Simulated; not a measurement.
# Br2, r2SCAN: a self-consistent calculation at fixed positions

Program: an electronic-structure code (development build), plane waves with its own PAW datasets. The cell is a known structure type with other elements put in, at an estimated volume. It was generated, and needn't be a real material.

## Input

Lengths are in Å, energies in eV and positions fractional. Keys for the starting density, mixing and convergence are left out.

```yaml
crystal:
  lattice:
    - [1.935551, 3.35247, 0.0]
    - [-1.935551, 3.35247, 0.0]
    - [0.0, 0.0, 6.087374]
  atoms:
    - { symbol: Br, position: [0.3333, 0.3334, 0.25] }
    - { symbol: Br, position: [0.6666, 0.6667, 0.75] }
kpoints:
  mp_grid: { grid: [5, 5, 3], shift: [0.0, 0.0, 0.0] }
magnetization:
  spin_polarized: false
scf:
  occupations: { method: fermi_dirac, width: 0.0469 }
  lower_state_search: "off"
hamiltonian:
  pseudopotentials: { kind: paw }
  xc: r2scan
basis:
  ecutwfc: 500
```

## Result

- Free energy: -5583.7523 eV per cell, -2791.8762 eV per atom (its zero depends on the PAW datasets)
- Energy extrapolated to zero smearing: -5583.7226 eV per cell
- Valence electrons: 14
- k-points at the start of the run: 18
- Spin: not polarised

Electrons near each atom are the smooth valence density's integral over a sphere (radii in Å: Br 1.40). The spheres may overlap, only waves up to 11 Å⁻¹ are summed, and the values aren't ionic charges.

| Atom | Electrons |
|---|---|
| Br 1 | 5.69 |
| Br 2 | 5.69 |

Long-wave Fourier components of the smooth valence density, as its integral over the cell times exp(-iG·r), in electrons:

| h k l | d, Å | Re | Im |
|---|---|---|---|
| 0 1 0 | 3.353 | -3.30 | 0.00 |
| 1 0 0 | 3.353 | -3.30 | 0.00 |
| 1 1 0 | 3.353 | -3.30 | 0.00 |
| 0 0 2 | 3.044 | -5.67 | 0.00 |
| 0 1 1 | 2.937 | -4.56 | 0.00 |
| 0 1 -1 | 2.937 | 4.56 | 0.00 |
| 1 0 1 | 2.937 | -4.56 | 0.00 |
| 1 0 -1 | 2.937 | 4.56 | 0.00 |
| 1 1 1 | 2.937 | 4.56 | 0.00 |
| 1 1 -1 | 2.937 | -4.56 | 0.00 |
| 0 1 2 | 2.253 | 1.30 | 0.00 |
| 0 1 -2 | 2.253 | 1.30 | 0.00 |
| 1 0 2 | 2.253 | 1.30 | 0.00 |
| 1 0 -2 | 2.253 | 1.30 | 0.00 |

This state isn't known to be the ground state.
